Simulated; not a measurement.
# Hg2I4, PBE: a self-consistent calculation at fixed positions

Program: an electronic-structure code (development build), plane waves with its own PAW datasets. The cell is strained, with displaced atoms. It was generated, and needn't be a real material.

## Input

Lengths are in Å, energies in eV and positions fractional. Keys for the starting density, mixing and convergence are left out.

```yaml
crystal:
  lattice:
    - [4.38483, 0.14532, 0.052974]
    - [0.14532, 4.33247, 0.018676]
    - [0.150354, 0.053008, 12.016936]
  atoms:
    - { symbol: Hg, position: [0.225403, 0.729287, 0.254903] }
    - { symbol: Hg, position: [0.772118, 0.258304, 0.761845] }
    - { symbol: I, position: [0.287799, 0.237785, 0.389848] }
    - { symbol: I, position: [0.2162, 0.255501, 0.895138] }
    - { symbol: I, position: [0.759862, 0.785302, 0.598801] }
    - { symbol: I, position: [0.739107, 0.781325, 0.125931] }
kpoints:
  mp_grid: { grid: [4, 4, 2], shift: [0.5, 0.5, 0.0] }
magnetization:
  spin_polarized: false
scf:
  occupations: { method: fermi_dirac }
  lower_state_search: "off"
hamiltonian:
  pseudopotentials: { kind: paw }
  xc: pbe
basis:
  ecutwfc: 420
```

## Result

- Free energy: -57679.7079 eV per cell, -9613.2846 eV per atom (its zero depends on the PAW datasets)
- Energy extrapolated to zero smearing: -57679.7079 eV per cell
- Valence electrons: 108
- k-points at the start of the run: 16
- Spin: not polarised

Electrons near each atom are the smooth valence density's integral over a sphere (radii in Å: Hg 1.40, I 1.40). The spheres may overlap, only waves up to 11 Å⁻¹ are summed, and the values aren't ionic charges.

| Atom | Electrons |
|---|---|
| Hg 1 | 18.68 |
| Hg 2 | 18.58 |
| I 3 | 15.12 |
| I 4 | 15.13 |
| I 5 | 15.05 |
| I 6 | 15.14 |

Long-wave Fourier components of the smooth valence density, as the integral over the cell of the density times exp(-iG·r), in electrons:

| h k l | d, Å | Re | Im |
|---|---|---|---|
| 0 0 1 | 12.014 | -0.66 | -2.59 |
| 0 0 2 | 6.007 | -23.8 | 3.68 |
| 1 0 0 | 4.377 | 4.23 | 0.66 |
| 0 1 0 | 4.325 | 3.06 | -0.61 |
| 1 0 1 | 4.144 | -25.5 | 4.27 |
| 1 0 -1 | 4.081 | 31.8 | -4.42 |
| 0 1 1 | 4.079 | 29.7 | -2.98 |
| 0 1 -1 | 4.060 | -32.9 | -3.33 |
| 0 0 3 | 4.005 | -6.15 | 4.16 |
| 1 0 2 | 3.579 | 39.5 | -0.98 |
| 0 1 2 | 3.523 | 48.7 | -5.87 |
| 0 1 -2 | 3.498 | -41.7 | 2.82 |
| 1 0 -2 | 3.497 | -46.2 | -1.45 |
| 1 1 0 | 3.184 | -16.2 | 5.33 |

This state isn't known to be the ground state.
